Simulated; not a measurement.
# Er2Cs2Se6Zn2, PBE: a self-consistent calculation at fixed positions

Program: an electronic-structure code (development build), plane waves with its own PAW datasets. The cell is strained, with displaced atoms. It was generated, and needn't be a real material.

## Input

Lengths are in Å, energies in eV and positions fractional. Keys for the starting density, mixing and convergence are left out.

```yaml
crystal:
  lattice:
    - [4.04041, -0.036099, -0.000321]
    - [2.089551, -7.729474, 0.04285]
    - [0.000846, 0.059052, -10.714]
  atoms:
    - { symbol: Er, position: [0.00825, 0.994218, 0.995462] }
    - { symbol: Er, position: [0.967531, 0.991849, 0.4993] }
    - { symbol: Cs, position: [0.752172, 0.529209, 0.756619] }
    - { symbol: Cs, position: [0.250292, 0.472592, 0.255631] }
    - { symbol: Se, position: [0.381657, 0.230715, 0.934142] }
    - { symbol: Se, position: [0.640309, 0.763915, 0.450141] }
    - { symbol: Se, position: [0.599159, 0.762557, 0.063484] }
    - { symbol: Se, position: [0.381011, 0.226861, 0.557873] }
    - { symbol: Se, position: [0.077141, 0.888745, 0.74866] }
    - { symbol: Se, position: [0.92517, 0.116611, 0.24087] }
    - { symbol: Zn, position: [0.492147, 0.064094, 0.752849] }
    - { symbol: Zn, position: [0.532905, 0.932567, 0.246901] }
kpoints:
  mp_grid: { grid: [5, 3, 2], shift: [0.0, 0.0, 0.5] }
magnetization:
  spin_polarized: false
scf:
  occupations: { method: fermi_dirac }
  lower_state_search: "off"
hamiltonian:
  pseudopotentials: { kind: paw }
  xc: pbe
basis:
  ecutwfc: 420
```

## Result

- Free energy: -74981.0496 eV per cell, -6248.4208 eV per atom (its zero depends on the PAW datasets)
- Energy extrapolated to zero smearing: -74980.4716 eV per cell
- Valence electrons: 182
- k-points at the start of the run: 15
- Spin: not polarised

Electrons near each atom are the smooth valence density's integral over a sphere (radii in Å: Er 1.40, Cs 1.40, Se 1.40, Zn 1.40). The spheres may overlap, only waves up to 11 Å⁻¹ are summed, and the values aren't ionic charges.

| Atom | Electrons |
|---|---|
| Er 1 | 20.06 |
| Er 2 | 20.11 |
| Cs 3 | 6.71 |
| Cs 4 | 6.70 |
| Se 5 | 15.13 |
| Se 6 | 15.13 |
| Se 7 | 15.13 |
| Se 8 | 15.10 |
| Se 9 | 15.20 |
| Se 10 | 15.16 |
| Zn 11 | 11.53 |
| Zn 12 | 11.40 |

Long-wave Fourier components of the smooth valence density, as its integral over the cell times exp(-iG·r), in electrons:

| h k l | d, Å | Re | Im |
|---|---|---|---|
| 0 0 1 | 10.713 | 0.47 | 1.48 |
| 0 1 0 | 7.710 | 75.6 | 1.84 |
| 0 1 -1 | 6.291 | -7.99 | -2.55 |
| 0 1 1 | 6.225 | 8.67 | 0.53 |
| 0 0 2 | 5.357 | 17.8 | -0.53 |
| 0 1 -2 | 4.422 | 9.45 | 3.92 |
| 0 1 2 | 4.377 | 13.5 | 1.68 |
| 1 1 0 | 3.925 | -0.39 | 4.00 |
| 1 0 0 | 3.891 | -0.04 | 3.84 |
| 0 2 0 | 3.855 | 8.73 | 0.51 |
| 1 1 -1 | 3.689 | 17.9 | -6.68 |
| 1 1 1 | 3.683 | -11.0 | -7.00 |
| 1 0 1 | 3.661 | 16.2 | -5.99 |
| 1 0 -1 | 3.654 | -18.4 | -5.31 |

This state isn't known to be the ground state.
